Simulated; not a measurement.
# S4Nb2Na2, PBE +U: a self-consistent calculation at fixed positions

Program: an electronic-structure code (development build), plane waves with its own PAW datasets. The cell is a known structure type with other elements put in, at an estimated volume. It was generated, and needn't be a real material.

## Input

Lengths are in Å, energies in eV and positions fractional. Keys for the starting density, mixing and convergence are left out.

```yaml
crystal:
  lattice:
    - [1.69731231, 2.9398269, 0.0]
    - [-1.69731231, 2.9398269, 0.0]
    - [0.0, 0.0, 15.00627051]
  atoms:
    - { symbol: S, position: [0.3333, 0.3334, 0.141] }
    - { symbol: S, position: [0.6666, 0.6667, 0.641] }
    - { symbol: S, position: [0.3333, 0.3334, 0.359] }
    - { symbol: S, position: [0.6667, 0.6667, 0.859] }
    - { symbol: Nb, position: [0.0, 0.0, 0.25] }
    - { symbol: Nb, position: [0.0, 0.0, 0.75] }
    - { symbol: Na, position: [0.0, 0.0, 0.0] }
    - { symbol: Na, position: [0.0, 0.0, 0.5] }
kpoints:
  mp_grid: { grid: [6, 6, 2], shift: [0.0, 0.0, 0.5] }
magnetization:
  spin_polarized: false
scf:
  occupations: { method: fermi_dirac }
hamiltonian:
  pseudopotentials: { kind: paw }
  xc: pbe
  hubbard:
    projectors: all-electron-ortho-atomic
    sites: [{ species: Nb, l: d, u_eff: 2.71 }]
    double_counting: amf
basis:
  ecutwfc: 420
```

## Result

- Free energy: -15695.5299 eV per cell, -1961.9412 eV per atom (its zero depends on the PAW datasets)
- Energy extrapolated to zero smearing: -15695.5261 eV per cell
- Valence electrons: 68
- k-points at the start of the run: 21
- Spin: not polarised

Electrons near each atom are the smooth valence density's integral over a sphere (radii in Å: S 1.32, Nb 1.40, Na 1.40). The spheres may overlap, only waves up to 11 Å⁻¹ are summed, and the values aren't ionic charges.

| Atom | Electrons |
|---|---|
| S 1 | 5.45 |
| S 2 | 5.45 |
| S 3 | 5.45 |
| S 4 | 5.45 |
| Nb 5 | 11.31 |
| Nb 6 | 11.31 |
| Na 7 | 8.30 |
| Na 8 | 8.30 |

Eigenvalues of the Hubbard occupation matrices (for one spin):

- Nb 5 4d: 0.34 0.34 0.43 0.43 0.56
- Nb 6 4d: 0.34 0.34 0.43 0.43 0.56

Long-wave Fourier components of the smooth valence density, as its integral over the cell times exp(-iG·r), in electrons:

| h k l | d, Å | Re | Im |
|---|---|---|---|
| 0 0 2 | 7.503 | -10.6 | 0.00 |
| 0 0 4 | 3.752 | 17.6 | 0.00 |
| 0 1 0 | 2.940 | 21.3 | 0.00 |
| 1 0 0 | 2.940 | 21.3 | 0.00 |
| 1 1 0 | 2.940 | 21.3 | 0.00 |
| 0 1 1 | 2.885 | -6.56 | 0.00 |
| 0 1 -1 | 2.885 | 6.56 | 0.00 |
| 1 0 1 | 2.885 | -6.56 | 0.00 |
| 1 0 -1 | 2.885 | 6.56 | 0.00 |
| 1 1 1 | 2.885 | 6.56 | 0.00 |
| 1 1 -1 | 2.885 | -6.56 | 0.00 |
| 0 1 2 | 2.737 | 1.62 | 0.00 |
| 0 1 -2 | 2.737 | 1.62 | 0.00 |
| 1 0 2 | 2.737 | 1.62 | 0.00 |

This state isn't known to be the ground state.
